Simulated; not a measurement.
# Bi2Fe2Se6, r2SCAN with spin-orbit coupling: a self-consistent calculation at fixed positions

Program: an electronic-structure code (development build), plane waves with its own PAW datasets. The cell is a known structure type with other elements put in, at an estimated volume. It was generated, and needn't be a real material.

## Input

Lengths are in Å, energies in eV and positions fractional. Keys for the starting density, mixing and convergence are left out.

```yaml
crystal:
  lattice:
    - [6.760447, 0.0, 0.0]
    - [-3.380224, 5.854723, 0.0]
    - [0.0, -3.903145, 5.610528]
  atoms:
    - { symbol: Bi, position: [0.0, 0.0, 0.0] }
    - { symbol: Bi, position: [0.5, 0.0, 0.5] }
    - { symbol: Fe, position: [0.22155, 0.4431, 0.66465] }
    - { symbol: Fe, position: [0.72155, 0.4431, 0.16465] }
    - { symbol: Se, position: [0.40199, 0.92428, 0.86017] }
    - { symbol: Se, position: [0.93589, 0.33788, 0.86017] }
    - { symbol: Se, position: [0.52229, 0.45818, 0.86017] }
    - { symbol: Se, position: [0.43589, 0.45818, 0.36017] }
    - { symbol: Se, position: [0.02229, 0.92428, 0.36017] }
    - { symbol: Se, position: [0.90199, 0.33788, 0.36017] }
kpoints:
  mp_grid: { grid: [3, 4, 3], shift: [0.0, 0.5, 0.5] }
magnetization:
  noncollinear: true
  spin_orbit: true
scf:
  occupations: { method: fermi_dirac }
hamiltonian:
  pseudopotentials: { kind: paw_fr }
  xc: r2scan
basis:
  ecutwfc: 500
```

## Result

- Free energy: -66573.0872 eV per cell, -6657.3087 eV per atom (its zero depends on the PAW datasets)
- Energy extrapolated to zero smearing: -66572.9460 eV per cell
- Valence electrons: 158
- k-points at the start of the run: 18
- Spin: spinor wavefunctions, with every site's spin moment under 0.01 μB

Electrons near each atom are the smooth valence density's integral over a sphere (radii in Å: Bi 1.40, Fe 1.40, Se 1.40). The spheres may overlap, only waves up to 11 Å⁻¹ are summed, and the values aren't ionic charges.

| Atom | Electrons |
|---|---|
| Bi 1 | 12.76 |
| Bi 2 | 12.76 |
| Fe 3 | 15.82 |
| Fe 4 | 15.82 |
| Se 5 | 15.08 |
| Se 6 | 15.08 |
| Se 7 | 15.08 |
| Se 8 | 15.08 |
| Se 9 | 15.08 |
| Se 10 | 15.08 |

Long-wave Fourier components of the smooth valence density, as its integral over the cell times exp(-iG·r), in electrons:

| h k l | d, Å | Re | Im |
|---|---|---|---|
| 0 1 0 | 4.806 | -19.7 | -27.3 |
| 1 0 -1 | 4.806 | -19.7 | 27.3 |
| 1 -1 1 | 4.806 | -19.7 | -27.3 |
| 0 1 -2 | 3.417 | 23.8 | 0.78 |
| 1 0 1 | 3.417 | 23.8 | -0.78 |
| 1 -1 -1 | 3.417 | 23.8 | 0.78 |
| 1 -2 1 | 3.380 | 16.1 | 0.00 |
| 1 1 -1 | 3.380 | 16.1 | 0.00 |
| 2 -1 0 | 3.380 | 16.1 | 0.00 |
| 1 -2 0 | 2.895 | -23.2 | -19.2 |
| 1 -2 2 | 2.895 | 23.2 | -19.2 |
| 1 1 0 | 2.895 | 23.2 | -19.2 |
| 1 1 -2 | 2.895 | -23.2 | -19.2 |
| 2 -1 1 | 2.895 | -23.2 | 19.2 |

A later search on this cell and these settings reached a state 151 meV per atom lower, so the state above isn't the ground state.
